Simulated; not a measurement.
# TlAlF4, PBE with spin-orbit coupling: a self-consistent calculation at fixed positions

Program: an electronic-structure code (development build), plane waves with its own PAW datasets. The cell is strained, with displaced atoms. It was generated, and needn't be a real material.

## Input

Lengths are in Å, energies in eV and positions fractional. Keys for the starting density, mixing and convergence are left out.

```yaml
crystal:
  lattice:
    - [3.546317, 0.036109, 0.012795]
    - [0.036109, 3.731985, 0.040118]
    - [0.022578, 0.07079, 6.335492]
  atoms:
    - { symbol: Tl, position: [0.989453, 0.994402, 0.993132] }
    - { symbol: Al, position: [0.499012, 0.506482, 0.50734] }
    - { symbol: F, position: [0.503992, 0.004004, 0.499674] }
    - { symbol: F, position: [0.002526, 0.501455, 0.496157] }
    - { symbol: F, position: [0.502473, 0.510782, 0.214353] }
    - { symbol: F, position: [0.498366, 0.510378, 0.788369] }
kpoints:
  mp_grid: { grid: [5, 5, 3], shift: [0.5, 0.5, 0.5] }
magnetization:
  noncollinear: true
  spin_orbit: true
scf:
  occupations: { method: gaussian, width: 0.0481 }
hamiltonian:
  pseudopotentials: { kind: paw_fr }
  xc: pbe
basis:
  ecutwfc: 420
```

## Result

- Free energy: -15257.3458 eV per cell, -2542.8910 eV per atom (its zero depends on the PAW datasets)
- Energy extrapolated to zero smearing: -15257.3458 eV per cell
- Valence electrons: 44
- k-points at the start of the run: 38
- Spin: spinor wavefunctions, with every site's spin moment under 0.01 μB

Electrons near each atom are the smooth valence density's integral over a sphere (radii in Å: Tl 1.40, Al 1.40, F 0.96). The spheres may overlap, only waves up to 11 Å⁻¹ are summed, and the values aren't ionic charges.

| Atom | Electrons |
|---|---|
| Tl 1 | 11.10 |
| Al 2 | 4.50 |
| F 3 | 6.80 |
| F 4 | 6.85 |
| F 5 | 6.73 |
| F 6 | 6.75 |

Long-wave Fourier components of the smooth valence density, as its integral over the cell times exp(-iG·r), in electrons:

| h k l | d, Å | Re | Im |
|---|---|---|---|
| 0 0 1 | 6.334 | -1.20 | 0.33 |
| 0 1 0 | 3.731 | -4.51 | 1.03 |
| 1 0 0 | 3.546 | -4.57 | 0.61 |
| 0 1 1 | 3.246 | 5.34 | 0.95 |
| 0 1 -1 | 3.184 | 5.19 | 0.04 |
| 0 0 2 | 3.167 | 8.88 | 1.05 |
| 1 0 1 | 3.103 | 5.11 | 0.62 |
| 1 0 -1 | 3.085 | 4.83 | 0.23 |
| 1 1 0 | 2.596 | 5.97 | 0.26 |
| 1 -1 0 | 2.545 | 5.82 | 0.86 |
| 0 1 2 | 2.441 | 13.9 | -0.33 |
| 1 1 1 | 2.419 | 16.8 | 0.38 |
| 0 1 -2 | 2.389 | 13.6 | -0.58 |
| 1 1 -1 | 2.385 | 16.9 | -0.33 |

This state isn't known to be the ground state.
